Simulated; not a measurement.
# Mn2Ga2Ca2, PBE: a self-consistent calculation at fixed positions

Program: an electronic-structure code (development build), plane waves with its own PAW datasets. The cell is a known structure type with other elements put in, at an estimated volume. It was generated, and needn't be a real material.

## Input

Lengths are in Å, energies in eV and positions fractional. Keys for the starting density, mixing and convergence are left out.

```yaml
crystal:
  lattice:
    - [4.329884, 0.0, 0.0]
    - [0.0, 4.329884, 0.0]
    - [0.0, 0.0, 7.248983]
  atoms:
    - { symbol: Mn, position: [0.0, 0.0, 0.0] }
    - { symbol: Mn, position: [0.5, 0.5, 0.0] }
    - { symbol: Ga, position: [0.0, 0.5, 0.737] }
    - { symbol: Ga, position: [0.5, 0.0, 0.263] }
    - { symbol: Ca, position: [0.0, 0.5, 0.168] }
    - { symbol: Ca, position: [0.5, 0.0, 0.832] }
kpoints:
  mp_grid: { grid: [4, 4, 3], shift: [0.5, 0.5, 0.0] }
magnetization:
  spin_polarized: false
scf:
  occupations: { method: fermi_dirac, width: 0.0653 }
  lower_state_search: "off"
hamiltonian:
  pseudopotentials: { kind: paw }
  xc: pbe
basis:
  ecutwfc: 420
```

## Result

- Free energy: -18991.5638 eV per cell, -3165.2606 eV per atom (its zero depends on the PAW datasets)
- Energy extrapolated to zero smearing: -18991.4471 eV per cell
- Valence electrons: 76
- k-points at the start of the run: 6
- Spin: not polarised

Electrons near each atom are the smooth valence density's integral over a sphere (radii in Å: Mn 1.40, Ga 1.40, Ca 1.40). The spheres may overlap, only waves up to 11 Å⁻¹ are summed, and the values aren't ionic charges.

| Atom | Electrons |
|---|---|
| Mn 1 | 14.54 |
| Mn 2 | 14.54 |
| Ga 3 | 11.82 |
| Ga 4 | 11.82 |
| Ca 5 | 8.98 |
| Ca 6 | 8.98 |

Long-wave Fourier components of the smooth valence density, as its integral over the cell times exp(-iG·r), in electrons:

| h k l | d, Å | Re | Im |
|---|---|---|---|
| 0 0 1 | 7.249 | 34.8 | 0.00 |
| 0 1 1 | 3.717 | 0.00 | -8.60 |
| 0 1 -1 | 3.717 | 0.00 | 8.60 |
| 1 0 1 | 3.717 | 0.00 | 8.60 |
| 1 0 -1 | 3.717 | 0.00 | -8.60 |
| 0 0 2 | 3.624 | -3.09 | 0.00 |
| 1 1 0 | 3.062 | -8.56 | 0.00 |
| 1 -1 0 | 3.062 | -8.56 | 0.00 |
| 1 1 1 | 2.820 | 16.1 | 0.00 |
| 1 1 -1 | 2.820 | 16.1 | 0.00 |
| 1 -1 1 | 2.820 | 16.1 | 0.00 |
| 1 -1 -1 | 2.820 | 16.1 | 0.00 |
| 0 1 2 | 2.779 | 0.00 | 11.9 |
| 0 1 -2 | 2.779 | 0.00 | -11.9 |

This state isn't known to be the ground state.
